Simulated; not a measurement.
# Ag9Cs3, a composed functional: a self-consistent calculation at fixed positions

Program: an electronic-structure code (development build), plane waves with its own PAW datasets. The cell is disordered. It was generated, and needn't be a real material.

## Input

Lengths are in Å, energies in eV and positions fractional. Keys for the starting density, mixing and convergence are left out.

```yaml
crystal:
  lattice:
    - [8.062039, 0.629501, -0.069866]
    - [0.508723, 7.076711, -0.394445]
    - [1.683023, 0.707622, 6.623062]
  atoms:
    - { symbol: Ag, position: [0.854573, 0.828786, 0.733007] }
    - { symbol: Ag, position: [0.629529, 0.802841, 0.111767] }
    - { symbol: Ag, position: [0.262524, 0.686761, 0.704602] }
    - { symbol: Ag, position: [0.059304, 0.910206, 0.354911] }
    - { symbol: Ag, position: [0.636798, 0.17491, 0.84014] }
    - { symbol: Ag, position: [0.598019, 0.588668, 0.793382] }
    - { symbol: Ag, position: [0.332111, 0.994922, 0.041212] }
    - { symbol: Ag, position: [0.588799, 0.965325, 0.493412] }
    - { symbol: Ag, position: [0.81524, 0.096162, 0.149454] }
    - { symbol: Cs, position: [0.103346, 0.187762, 0.72014] }
    - { symbol: Cs, position: [0.873921, 0.499838, 0.344141] }
    - { symbol: Cs, position: [0.383547, 0.424982, 0.238249] }
kpoints:
  mp_grid: { grid: [3, 3, 3], shift: [0.5, 0.5, 0.0] }
magnetization:
  spin_polarized: false
scf:
  occupations: { method: cold, width: 0.2576 }
  lower_state_search: "off"
hamiltonian:
  pseudopotentials: { kind: paw }
  xc:
    exchange: { pbe: { weight: 1.0, kappa: 0.684, mu: 0.1469 } }
    correlation: pbe
basis:
  ecutwfc: 420
```

## Result

- Free energy: -84571.1314 eV per cell, -7047.5943 eV per atom (its zero depends on the PAW datasets)
- Energy extrapolated to zero smearing: -84571.1412 eV per cell
- Valence electrons: 198
- k-points at the start of the run: 14
- Spin: not polarised

Electrons near each atom are the smooth valence density's integral over a sphere (radii in Å: Ag 1.40, Cs 1.40). The spheres may overlap, only waves up to 11 Å⁻¹ are summed, and the values aren't ionic charges.

| Atom | Electrons |
|---|---|
| Ag 1 | 17.98 |
| Ag 2 | 18.03 |
| Ag 3 | 17.87 |
| Ag 4 | 17.96 |
| Ag 5 | 17.96 |
| Ag 6 | 17.95 |
| Ag 7 | 17.95 |
| Ag 8 | 17.89 |
| Ag 9 | 17.99 |
| Cs 10 | 6.69 |
| Cs 11 | 6.68 |
| Cs 12 | 6.68 |

Long-wave Fourier components of the smooth valence density, as its integral over the cell times exp(-iG·r), in electrons:

| h k l | d, Å | Re | Im |
|---|---|---|---|
| 1 0 0 | 7.768 | -23.5 | 32.7 |
| 0 1 0 | 7.023 | 53.6 | 35.9 |
| 0 0 1 | 6.659 | 14.9 | 15.4 |
| 1 0 1 | 5.778 | -24.2 | -5.36 |
| 1 1 0 | 5.607 | 10.2 | 11.8 |
| 0 1 1 | 4.910 | -5.46 | -35.8 |
| 1 -1 0 | 4.886 | 2.36 | 14.8 |
| 1 1 1 | 4.776 | -9.92 | -8.79 |
| 0 1 -1 | 4.758 | 19.1 | 11.0 |
| 1 0 -1 | 4.551 | -18.4 | 24.2 |
| 1 -1 1 | 4.203 | 5.01 | 0.53 |
| 1 1 -1 | 3.926 | 7.96 | -22.6 |
| 2 0 0 | 3.884 | -15.1 | -21.7 |
| 2 0 1 | 3.766 | -6.99 | -0.63 |

This state isn't known to be the ground state.
